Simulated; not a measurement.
# FLa2, LDA with spin-orbit coupling: a self-consistent calculation at fixed positions

Program: an electronic-structure code (development build), plane waves with its own PAW datasets. The cell is a known structure type with other elements put in, at an estimated volume. It was generated, and needn't be a real material.

## Input

Lengths are in Å, energies in eV and positions fractional. Keys for the starting density, mixing and convergence are left out.

```yaml
crystal:
  lattice:
    - [0.0, 3.673718, 3.673718]
    - [3.673718, 0.0, 3.673718]
    - [3.673718, 3.673718, 0.0]
  atoms:
    - { symbol: F, position: [0.0, 0.0, 0.0] }
    - { symbol: La, position: [0.25, 0.25, 0.25] }
    - { symbol: La, position: [0.75, 0.75, 0.75] }
kpoints:
  mp_grid: { grid: [4, 4, 4], shift: [0.0, 0.0, 0.0] }
magnetization:
  noncollinear: true
  spin_orbit: true
scf:
  occupations: { method: gaussian, width: 0.125 }
hamiltonian:
  pseudopotentials: { kind: paw_fr }
  xc: lda
basis:
  ecutwfc: 420
```

## Result

- Free energy: -12955.6464 eV per cell, -4318.5488 eV per atom (its zero depends on the PAW datasets)
- Energy extrapolated to zero smearing: -12955.6233 eV per cell
- Valence electrons: 29
- k-points at the start of the run: 8
- Spin: spinor wavefunctions, with every site's spin moment under 0.01 μB

Electrons near each atom are the smooth valence density's integral over a sphere (radii in Å: F 0.96, La 1.40). The spheres may overlap, only waves up to 11 Å⁻¹ are summed, and the values aren't ionic charges.

| Atom | Electrons |
|---|---|
| F 1 | 6.57 |
| La 2 | 8.17 |
| La 3 | 8.17 |

Long-wave Fourier components of the smooth valence density, as its integral over the cell times exp(-iG·r), in electrons:

| h k l | d, Å | Re | Im |
|---|---|---|---|
| 0 1 0 | 4.242 | 6.11 | 0.00 |
| 1 0 0 | 4.242 | 6.11 | 0.00 |
| 0 0 1 | 4.242 | 6.11 | 0.00 |
| 1 1 1 | 4.242 | 6.11 | 0.00 |
| 1 1 0 | 3.674 | -4.59 | 0.00 |
| 0 1 1 | 3.674 | -4.59 | 0.00 |
| 1 0 1 | 3.674 | -4.59 | 0.00 |
| 0 1 -1 | 2.598 | 11.1 | 0.00 |
| 1 0 -1 | 2.598 | 11.1 | 0.00 |
| 1 2 1 | 2.598 | 11.1 | 0.00 |
| 1 -1 0 | 2.598 | 11.1 | 0.00 |
| 2 1 1 | 2.598 | 11.1 | 0.00 |
| 1 1 2 | 2.598 | 11.1 | 0.00 |
| 0 2 1 | 2.215 | 4.37 | 0.00 |

This state isn't known to be the ground state.
